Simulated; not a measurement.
# Rh4S8, r2SCAN: a self-consistent calculation at fixed positions

Program: an electronic-structure code (development build), plane waves with its own PAW datasets. The cell is a crystal's, with a point defect. It was generated, and needn't be a real material.

## Input

Lengths are in Å, energies in eV and positions fractional. Keys for the starting density, mixing and convergence are left out.

```yaml
crystal:
  lattice:
    - [5.592026, 0.009633, -0.001157]
    - [0.009633, 5.632408, 0.008642]
    - [-0.001157, 0.008642, 5.621364]
  atoms:
    - { symbol: Rh, position: [0.990406, 0.995056, 0.00188] }
    - { symbol: Rh, position: [0.495433, 0.004738, 0.495957] }
    - { symbol: Rh, position: [0.501944, 0.494148, 0.005345] }
    - { symbol: S, position: [0.007001, 0.500286, 0.494042] }
    - { symbol: S, position: [0.40349, 0.381195, 0.380911] }
    - { symbol: S, position: [0.109325, 0.621407, 0.886152] }
    - { symbol: S, position: [0.889852, 0.117751, 0.618039] }
    - { symbol: Rh, position: [0.62387, 0.897934, 0.113009] }
    - { symbol: S, position: [0.618028, 0.607775, 0.621576] }
    - { symbol: S, position: [0.877552, 0.391116, 0.12961] }
    - { symbol: S, position: [0.117829, 0.878941, 0.388572] }
    - { symbol: S, position: [0.382782, 0.123056, 0.88699] }
kpoints:
  mp_grid: { grid: [3, 3, 3], shift: [0.0, 0.5, 0.0] }
magnetization:
  spin_polarized: false
scf:
  occupations: { method: fermi_dirac }
  lower_state_search: "off"
hamiltonian:
  pseudopotentials: { kind: paw }
  xc: r2scan
basis:
  ecutwfc: 500
```

## Result

- Free energy: -32905.2766 eV per cell, -2742.1064 eV per atom (its zero depends on the PAW datasets)
- Energy extrapolated to zero smearing: -32905.1482 eV per cell
- Valence electrons: 116
- k-points at the start of the run: 14
- Spin: not polarised

Electrons near each atom are the smooth valence density's integral over a sphere (radii in Å: Rh 1.40, S 1.32). The spheres may overlap, only waves up to 11 Å⁻¹ are summed, and the values aren't ionic charges.

| Atom | Electrons |
|---|---|
| Rh 1 | 16.85 |
| Rh 2 | 16.74 |
| Rh 3 | 16.80 |
| S 4 | 5.52 |
| S 5 | 5.62 |
| S 6 | 5.51 |
| S 7 | 5.52 |
| Rh 8 | 16.77 |
| S 9 | 5.51 |
| S 10 | 5.57 |
| S 11 | 5.56 |
| S 12 | 5.69 |

Long-wave Fourier components of the smooth valence density, as its integral over the cell times exp(-iG·r), in electrons:

| h k l | d, Å | Re | Im |
|---|---|---|---|
| 0 1 0 | 5.632 | 18.1 | 5.12 |
| 0 0 1 | 5.621 | 17.8 | -7.85 |
| 1 0 0 | 5.592 | -17.4 | 8.21 |
| 0 1 1 | 3.985 | -0.01 | -0.03 |
| 1 1 0 | 3.975 | 0.54 | 3.42 |
| 0 1 -1 | 3.973 | -6.71 | 9.22 |
| 1 0 -1 | 3.965 | -0.47 | 1.35 |
| 1 0 1 | 3.964 | 8.70 | 11.3 |
| 1 -1 0 | 3.962 | 7.76 | 6.84 |
| 1 1 1 | 3.248 | 21.6 | 8.01 |
| 1 1 -1 | 3.243 | 19.5 | -2.63 |
| 1 -1 -1 | 3.242 | 21.4 | 5.56 |
| 1 -1 1 | 3.235 | 32.0 | 8.11 |
| 0 2 0 | 2.816 | 37.0 | 8.15 |

This state isn't known to be the ground state.
